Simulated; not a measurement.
# Bi2Sn2Sr3, PBE: a self-consistent calculation at fixed positions

Program: an electronic-structure code (development build), plane waves with its own PAW datasets. The cell is a known structure type with other elements put in, at an estimated volume. It was generated, and needn't be a real material.

## Input

Lengths are in Å, energies in eV and positions fractional. Keys for the starting density, mixing and convergence are left out.

```yaml
crystal:
  lattice:
    - [0.0, 0.0, 5.30319]
    - [4.65829, 0.0, 0.0]
    - [2.329145, 10.461379, -2.651595]
  atoms:
    - { symbol: Bi, position: [0.4378, 0.0622, 0.8756] }
    - { symbol: Bi, position: [0.5622, 0.9378, 0.1244] }
    - { symbol: Sn, position: [0.3629, 0.6371, 0.7258] }
    - { symbol: Sn, position: [0.6371, 0.3629, 0.2742] }
    - { symbol: Sr, position: [0.0, 0.5, 0.0] }
    - { symbol: Sr, position: [0.1829, 0.8171, 0.3658] }
    - { symbol: Sr, position: [0.8171, 0.1829, 0.6342] }
kpoints:
  mp_grid: { grid: [4, 4, 2], shift: [0.0, 0.0, 0.5] }
magnetization:
  spin_polarized: false
scf:
  occupations: { method: fermi_dirac, width: 0.0737 }
  lower_state_search: "off"
hamiltonian:
  pseudopotentials: { kind: paw }
  xc: pbe
basis:
  ecutwfc: 420
```

## Result

- Free energy: -47475.8633 eV per cell, -6782.2662 eV per atom (its zero depends on the PAW datasets)
- Energy extrapolated to zero smearing: -47475.8223 eV per cell
- Valence electrons: 88
- k-points at the start of the run: 16
- Spin: not polarised

Electrons near each atom are the smooth valence density's integral over a sphere (radii in Å: Bi 1.40, Sn 1.40, Sr 1.40). The spheres may overlap, only waves up to 11 Å⁻¹ are summed, and the values aren't ionic charges.

| Atom | Electrons |
|---|---|
| Bi 1 | 13.10 |
| Bi 2 | 13.10 |
| Sn 3 | 12.31 |
| Sn 4 | 12.31 |
| Sr 5 | 7.98 |
| Sr 6 | 7.97 |
| Sr 7 | 7.97 |

Long-wave Fourier components of the smooth valence density, as its integral over the cell times exp(-iG·r), in electrons:

| h k l | d, Å | Re | Im |
|---|---|---|---|
| 0 0 1 | 10.461 | 13.0 | 0.00 |
| 0 0 2 | 5.231 | -16.2 | 0.00 |
| 1 0 0 | 5.141 | -23.4 | 0.00 |
| 1 0 -1 | 5.141 | -23.4 | 0.00 |
| 0 1 0 | 4.547 | 5.15 | 0.00 |
| 0 1 1 | 4.547 | 5.14 | 0.00 |
| 1 0 1 | 4.221 | 3.70 | 0.00 |
| 1 0 -2 | 4.221 | 3.70 | 0.00 |
| 0 1 2 | 3.874 | 7.51 | 0.00 |
| 0 1 -1 | 3.874 | 7.50 | 0.00 |
| 1 1 0 | 3.500 | 5.45 | 0.00 |
| 1 -1 -1 | 3.500 | 5.45 | 0.00 |
| 0 0 3 | 3.487 | 9.57 | 0.00 |
| 1 1 1 | 3.319 | -27.0 | 0.00 |

This state isn't known to be the ground state.
